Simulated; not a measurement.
# AuNaSc4O8, a composed functional: a self-consistent calculation at fixed positions

Program: an electronic-structure code (development build), plane waves with its own PAW datasets. The cell is a known structure type with other elements put in, then strained and with its atoms displaced. It was generated, and needn't be a real material.

## Input

Lengths are in Å, energies in eV and positions fractional. Keys for the starting density, mixing and convergence are left out.

```yaml
crystal:
  lattice:
    - [-0.055152, 5.280381, -0.077204]
    - [5.349461, -0.055152, 0.002339]
    - [2.644124, 2.712657, -7.170323]
  atoms:
    - { symbol: Au, position: [0.985609, 0.992726, 0.997154] }
    - { symbol: Na, position: [0.495831, 0.500012, 0.001635] }
    - { symbol: Sc, position: [0.615228, 0.1161, 0.756771] }
    - { symbol: Sc, position: [0.111461, 0.621264, 0.770565] }
    - { symbol: Sc, position: [0.382846, 0.881257, 0.235273] }
    - { symbol: Sc, position: [0.878127, 0.394942, 0.241535] }
    - { symbol: O, position: [0.346376, 0.335237, 0.308929] }
    - { symbol: O, position: [0.668367, 0.660988, 0.682813] }
    - { symbol: O, position: [0.246132, 0.268228, 0.483838] }
    - { symbol: O, position: [0.761757, 0.75877, 0.506141] }
    - { symbol: O, position: [0.232201, 0.239958, 0.994843] }
    - { symbol: O, position: [0.249499, 0.768378, 0.988863] }
    - { symbol: O, position: [0.75263, 0.76447, 0.002223] }
    - { symbol: O, position: [0.761364, 0.237905, 0.010687] }
kpoints:
  mp_grid: { grid: [4, 4, 3], shift: [0.0, 0.0, 0.0] }
magnetization:
  spin_polarized: false
scf:
  occupations: { method: cold, width: 0.0169 }
  lower_state_search: "off"
hamiltonian:
  pseudopotentials: { kind: paw }
  xc: { exchange: r2scan, correlation: pbe }
total_charge: -1
basis:
  ecutwfc: 500
```

## Result

- Free energy: -27740.4305 eV per cell, -1981.4593 eV per atom (its zero depends on the PAW datasets)
- Energy extrapolated to zero smearing: -27740.4302 eV per cell
- Valence electrons: 121
- k-points at the start of the run: 26
- Spin: not polarised

Electrons near each atom are the smooth valence density's integral over a sphere (radii in Å: Au 1.40, Na 1.40, Sc 1.40, O 0.95). The spheres may overlap, only waves up to 11 Å⁻¹ are summed, and the values aren't ionic charges.

| Atom | Electrons |
|---|---|
| Au 1 | 19.93 |
| Na 2 | 9.60 |
| Sc 3 | 9.30 |
| Sc 4 | 9.31 |
| Sc 5 | 9.29 |
| Sc 6 | 9.29 |
| O 7 | 6.09 |
| O 8 | 6.06 |
| O 9 | 6.01 |
| O 10 | 5.98 |
| O 11 | 5.87 |
| O 12 | 5.85 |
| O 13 | 6.04 |
| O 14 | 5.90 |

Long-wave Fourier components of the smooth valence density, as its integral over the cell times exp(-iG·r), in electrons:

| h k l | d, Å | Re | Im |
|---|---|---|---|
| 0 0 1 | 7.131 | 35.8 | -0.16 |
| 0 1 0 | 5.009 | 3.41 | 1.38 |
| 0 1 1 | 5.007 | 2.44 | 2.37 |
| 1 0 1 | 4.997 | 2.63 | 1.20 |
| 1 0 0 | 4.904 | 3.48 | 1.78 |
| 1 -1 0 | 3.796 | 11.2 | 0.36 |
| 1 1 1 | 3.718 | 11.2 | 0.64 |
| 1 0 2 | 3.584 | 20.2 | 2.63 |
| 0 0 2 | 3.565 | 14.9 | 1.13 |
| 0 1 -1 | 3.554 | 17.6 | 0.03 |
| 0 1 2 | 3.553 | 16.5 | 0.10 |
| 1 0 -1 | 3.483 | 15.4 | -0.79 |
| 1 -1 1 | 3.380 | 4.45 | 0.88 |
| 1 1 2 | 3.324 | 6.07 | 1.64 |

This state isn't known to be the ground state.
